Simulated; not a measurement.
# CoPt2Cr, r2SCAN: a self-consistent calculation at fixed positions

Program: an electronic-structure code (development build), plane waves with its own PAW datasets. The cell matches entry 1525473 of the Crystallography Open Database, at 1.015 times its volume per atom.

## Input

Lengths are in Å, energies in eV and positions fractional. Keys for the starting density, mixing and convergence are left out.

```yaml
crystal:
  lattice:
    - [3.837553, 0.0, 0.0]
    - [0.0, 3.837553, 0.0]
    - [0.0, 0.0, 3.764199]
  atoms:
    - { symbol: Co, position: [0.5, 0.5, 0.0] }
    - { symbol: Pt, position: [0.0, 0.5, 0.5] }
    - { symbol: Pt, position: [0.5, 0.0, 0.5] }
    - { symbol: Cr, position: [0.0, 0.0, 0.0] }
kpoints:
  mp_grid: { grid: [5, 5, 5], shift: [0.5, 0.5, 0.0] }
magnetization:
  spin_polarized: false
scf:
  occupations: { method: cold, width: 0.0362 }
  lower_state_search: "off"
hamiltonian:
  pseudopotentials: { kind: paw }
  xc: r2scan
basis:
  ecutwfc: 500
```

## Result

- Free energy: -33587.1116 eV per cell, -8396.7779 eV per atom (its zero depends on the PAW datasets)
- Energy extrapolated to zero smearing: -33587.1109 eV per cell
- Valence electrons: 67
- k-points at the start of the run: 18
- Spin: not polarised

Electrons near each atom are the smooth valence density's integral over a sphere (radii in Å: Co 1.39, Pt 1.40, Cr 1.40). The spheres may overlap, only waves up to 11 Å⁻¹ are summed, and the values aren't ionic charges.

| Atom | Electrons |
|---|---|
| Co 1 | 16.73 |
| Pt 2 | 17.21 |
| Pt 3 | 17.21 |
| Cr 4 | 13.43 |

Long-wave Fourier components of the smooth valence density, as its integral over the cell times exp(-iG·r), in electrons:

| h k l | d, Å | Re | Im |
|---|---|---|---|
| 0 1 0 | 3.838 | -3.28 | 0.00 |
| 1 0 0 | 3.838 | -3.28 | 0.00 |
| 0 0 1 | 3.764 | -1.25 | 0.00 |
| 1 1 0 | 2.714 | 1.00 | 0.00 |
| 1 -1 0 | 2.714 | 1.00 | 0.00 |
| 0 1 1 | 2.687 | -3.25 | 0.00 |
| 0 1 -1 | 2.687 | -3.25 | 0.00 |
| 1 0 1 | 2.687 | -3.25 | 0.00 |
| 1 0 -1 | 2.687 | -3.25 | 0.00 |
| 1 1 1 | 2.201 | 32.4 | 0.00 |
| 1 1 -1 | 2.201 | 32.4 | 0.00 |
| 1 -1 1 | 2.201 | 32.4 | 0.00 |
| 1 -1 -1 | 2.201 | 32.4 | 0.00 |
| 0 2 0 | 1.919 | 27.2 | 0.00 |

This state isn't known to be the ground state.
